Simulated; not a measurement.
# SiH4, LDA: a self-consistent calculation at fixed positions

Program: an electronic-structure code (development build), plane waves with its own PAW datasets. The system is an isolated atom, molecule or cluster in a periodic box.

## Input

Lengths are in Å, energies in eV and positions fractional. Keys for the starting density, mixing and convergence are left out.

```yaml
crystal:
  lattice:
    - [11.485054, 0.0, 0.0]
    - [0.0, 11.877434, 0.0]
    - [0.0, 0.0, 11.652999]
  atoms:
    - { symbol: Si, position: [0.537322144, 0.50054603, 0.475844197], spin: 1.0 }
    - { symbol: H, position: [0.417713017, 0.508313145, 0.483126533] }
    - { symbol: H, position: [0.582286983, 0.59330701, 0.414866519] }
    - { symbol: H, position: [0.573118886, 0.40669299, 0.410102461] }
    - { symbol: H, position: [0.581309769, 0.489296066, 0.589897539] }
kpoints:
  mp_grid: { grid: [1, 1, 1], shift: [0.0, 0.0, 0.0] }
magnetization:
  spin_polarized: true
scf:
  occupations: { method: fermi_dirac, width: 0.0107 }
hamiltonian:
  pseudopotentials: { kind: paw }
  xc: lda
basis:
  ecutwfc: 420
total_charge: 1
```

## Result

- Free energy: -659.7919 eV per cell, -131.9584 eV per atom (its zero depends on the PAW datasets)
- Energy extrapolated to zero smearing: -659.7919 eV per cell
- Valence electrons: 7
- k-points at the start of the run: 1
- Spin: collinear
- Total spin moment of the cell: about 1.0 μB

Electrons near each atom are the smooth valence density's integral over a sphere (radii in Å: Si 1.40, H 0.66). The spheres may overlap, only waves up to 11 Å⁻¹ are summed, and the values aren't ionic charges. The spin moments are the program's own, from other spheres that don't overlap.

| Atom | Electrons | Spin moment, μB |
|---|---|---|
| Si 1 | 4.11 | 0.03 |
| H 2 | 0.71 | 0.08 |
| H 3 | 0.67 | 0.12 |
| H 4 | 0.66 | 0.14 |
| H 5 | 0.67 | 0.11 |

Long-wave Fourier components of the smooth valence density, as its integral over the cell times exp(-iG·r), in electrons:

| h k l | d, Å | Re | Im |
|---|---|---|---|
| 0 1 0 | 11.877 | -6.41 | 0.00 |
| 0 0 1 | 11.653 | -6.25 | -1.01 |
| 1 0 0 | 11.485 | -6.16 | 1.53 |
| 0 1 1 | 8.318 | 5.78 | 0.82 |
| 0 1 -1 | 8.318 | 5.69 | -0.84 |
| 1 1 0 | 8.256 | 5.69 | -1.34 |
| 1 -1 0 | 8.256 | 5.59 | -1.34 |
| 1 0 1 | 8.180 | 5.77 | -0.39 |
| 1 0 -1 | 8.180 | 5.24 | -2.17 |
| 1 1 1 | 6.737 | -5.33 | 0.41 |
| 1 1 -1 | 6.737 | -4.87 | 1.84 |
| 1 -1 1 | 6.737 | -5.16 | 0.35 |
| 1 -1 -1 | 6.737 | -4.85 | 1.86 |
| 0 2 0 | 5.939 | 4.90 | 0.00 |

This state isn't known to be the ground state.
